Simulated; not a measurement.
# Sn4H4La4, a composed functional: a self-consistent calculation at fixed positions

Program: an electronic-structure code (development build), plane waves with its own PAW datasets. The cell is a known structure type with other elements put in, then strained and with its atoms displaced. It was generated, and needn't be a real material.

## Input

Lengths are in Å, energies in eV and positions fractional. Keys for the starting density, mixing and convergence are left out.

```yaml
crystal:
  lattice:
    - [7.869965, 0.062149, 0.020175]
    - [0.038141, 4.83088, -0.001944]
    - [0.023204, -0.003643, 8.741575]
  atoms:
    - { symbol: Sn, position: [0.287959, 0.267447, 0.382748] }
    - { symbol: Sn, position: [0.231665, 0.770029, 0.911379] }
    - { symbol: Sn, position: [0.781859, 0.229895, 0.084383] }
    - { symbol: Sn, position: [0.712353, 0.756274, 0.637402] }
    - { symbol: H, position: [0.174102, 0.246822, 0.061895] }
    - { symbol: H, position: [0.354112, 0.756429, 0.594438] }
    - { symbol: H, position: [0.667734, 0.277855, 0.395294] }
    - { symbol: H, position: [0.853552, 0.707668, 0.898605] }
    - { symbol: La, position: [0.037857, 0.222571, 0.687438] }
    - { symbol: La, position: [0.493842, 0.779009, 0.177944] }
    - { symbol: La, position: [0.516009, 0.251464, 0.82758] }
    - { symbol: La, position: [0.996844, 0.723637, 0.344154] }
kpoints:
  mp_grid: { grid: [3, 4, 2], shift: [0.5, 0.5, 0.5] }
magnetization:
  spin_polarized: false
scf:
  occupations: { method: fermi_dirac }
  lower_state_search: "off"
hamiltonian:
  pseudopotentials: { kind: paw }
  xc: { exchange: r2scan, correlation: pbe }
basis:
  ecutwfc: 500
```

## Result

- Free energy: -49270.3682 eV per cell, -4105.8640 eV per atom (its zero depends on the PAW datasets)
- Energy extrapolated to zero smearing: -49270.2773 eV per cell
- Valence electrons: 104
- k-points at the start of the run: 12
- Spin: not polarised

Electrons near each atom are the smooth valence density's integral over a sphere (radii in Å: Sn 1.40, H 0.66, La 1.40). The spheres may overlap, only waves up to 11 Å⁻¹ are summed, and the values aren't ionic charges.

| Atom | Electrons |
|---|---|
| Sn 1 | 12.22 |
| Sn 2 | 12.23 |
| Sn 3 | 12.19 |
| Sn 4 | 12.19 |
| H 5 | 0.47 |
| H 6 | 0.47 |
| H 7 | 0.48 |
| H 8 | 0.48 |
| La 9 | 8.10 |
| La 10 | 8.13 |
| La 11 | 8.16 |
| La 12 | 8.09 |

Long-wave Fourier components of the smooth valence density, as its integral over the cell times exp(-iG·r), in electrons:

| h k l | d, Å | Re | Im |
|---|---|---|---|
| 0 0 1 | 8.742 | 3.97 | 2.34 |
| 1 0 0 | 7.869 | -2.30 | -1.57 |
| 1 0 1 | 5.864 | -9.37 | 1.92 |
| 1 0 -1 | 5.833 | -2.46 | 1.66 |
| 0 1 0 | 4.830 | 2.95 | -0.14 |
| 0 0 2 | 4.371 | -3.78 | 2.24 |
| 0 1 -1 | 4.229 | 9.24 | -2.52 |
| 0 1 1 | 4.226 | -2.47 | 1.24 |
| 1 1 0 | 4.146 | -0.94 | 0.26 |
| 1 -1 0 | 4.088 | -0.18 | 1.40 |
| 2 0 0 | 3.935 | -16.0 | -1.23 |
| 1 0 2 | 3.829 | 34.7 | -1.03 |
| 1 0 -2 | 3.812 | -29.9 | -2.32 |
| 1 1 1 | 3.749 | 31.0 | -1.95 |

This state isn't known to be the ground state.
